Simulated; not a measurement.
# Si4Ta4Ir4, a composed functional: a self-consistent calculation at fixed positions

Program: an electronic-structure code (development build), plane waves with its own PAW datasets. The cell is strained, with displaced atoms. It was generated, and needn't be a real material.

## Input

Lengths are in Å, energies in eV and positions fractional. Keys for the starting density, mixing and convergence are left out.

```yaml
crystal:
  lattice:
    - [6.311889, 0.100034, -0.032971]
    - [0.059366, 3.710735, -0.006992]
    - [-0.037553, -0.013419, 7.074319]
  atoms:
    - { symbol: Si, position: [0.75854, 0.238072, 0.379857] }
    - { symbol: Si, position: [0.766344, 0.72231, 0.881332] }
    - { symbol: Si, position: [0.209257, 0.232791, 0.105426] }
    - { symbol: Si, position: [0.27032, 0.752263, 0.622215] }
    - { symbol: Ta, position: [0.986956, 0.272924, 0.653877] }
    - { symbol: Ta, position: [0.541902, 0.728977, 0.17097] }
    - { symbol: Ta, position: [0.477387, 0.24384, 0.837117] }
    - { symbol: Ta, position: [0.01505, 0.753824, 0.338633] }
    - { symbol: Ir, position: [0.357641, 0.232779, 0.436474] }
    - { symbol: Ir, position: [0.144209, 0.73199, 0.925483] }
    - { symbol: Ir, position: [0.846324, 0.276449, 0.05573] }
    - { symbol: Ir, position: [0.649967, 0.722004, 0.571698] }
kpoints:
  mp_grid: { grid: [3, 5, 3], shift: [0.0, 0.5, 0.5] }
magnetization:
  spin_polarized: false
scf:
  occupations: { method: gaussian, width: 0.0575 }
  lower_state_search: "off"
hamiltonian:
  pseudopotentials: { kind: paw }
  xc:
    exchange: { pbe: { weight: 1.0, kappa: 0.632, mu: 0.1431 } }
    correlation: lda
basis:
  ecutwfc: 420
```

## Result

- Free energy: -89771.6730 eV per cell, -7480.9727 eV per atom (its zero depends on the PAW datasets)
- Energy extrapolated to zero smearing: -89771.6698 eV per cell
- Valence electrons: 136
- k-points at the start of the run: 23
- Spin: not polarised

Electrons near each atom are the smooth valence density's integral over a sphere (radii in Å: Si 1.40, Ta 1.40, Ir 1.40). The spheres may overlap, only waves up to 11 Å⁻¹ are summed, and the values aren't ionic charges.

| Atom | Electrons |
|---|---|
| Si 1 | 4.63 |
| Si 2 | 4.95 |
| Si 3 | 4.55 |
| Si 4 | 4.69 |
| Ta 5 | 11.55 |
| Ta 6 | 11.37 |
| Ta 7 | 11.44 |
| Ta 8 | 11.52 |
| Ir 9 | 16.49 |
| Ir 10 | 16.70 |
| Ir 11 | 16.82 |
| Ir 12 | 16.61 |

Long-wave Fourier components of the smooth valence density, as the integral over the cell of the density times exp(-iG·r), in electrons:

| h k l | d, Å | Re | Im |
|---|---|---|---|
| 0 0 1 | 7.074 | -0.77 | 2.04 |
| 1 0 0 | 6.309 | 0.85 | 2.23 |
| 1 0 -1 | 4.733 | 8.46 | 1.02 |
| 1 0 1 | 4.684 | 12.4 | 1.47 |
| 0 1 0 | 3.709 | -5.86 | -0.01 |
| 0 0 2 | 3.537 | 17.6 | 1.26 |
| 0 1 -1 | 3.290 | -5.61 | 1.23 |
| 0 1 1 | 3.280 | 1.31 | -1.79 |
| 1 1 0 | 3.243 | -2.94 | -2.80 |
| 2 0 0 | 3.155 | 9.75 | -1.74 |
| 1 -1 0 | 3.154 | -0.28 | -4.45 |
| 1 0 -2 | 3.099 | -21.5 | -0.17 |
| 1 0 2 | 3.072 | 24.2 | 1.39 |
| 1 1 -1 | 2.958 | 23.0 | 1.81 |

This state isn't known to be the ground state.
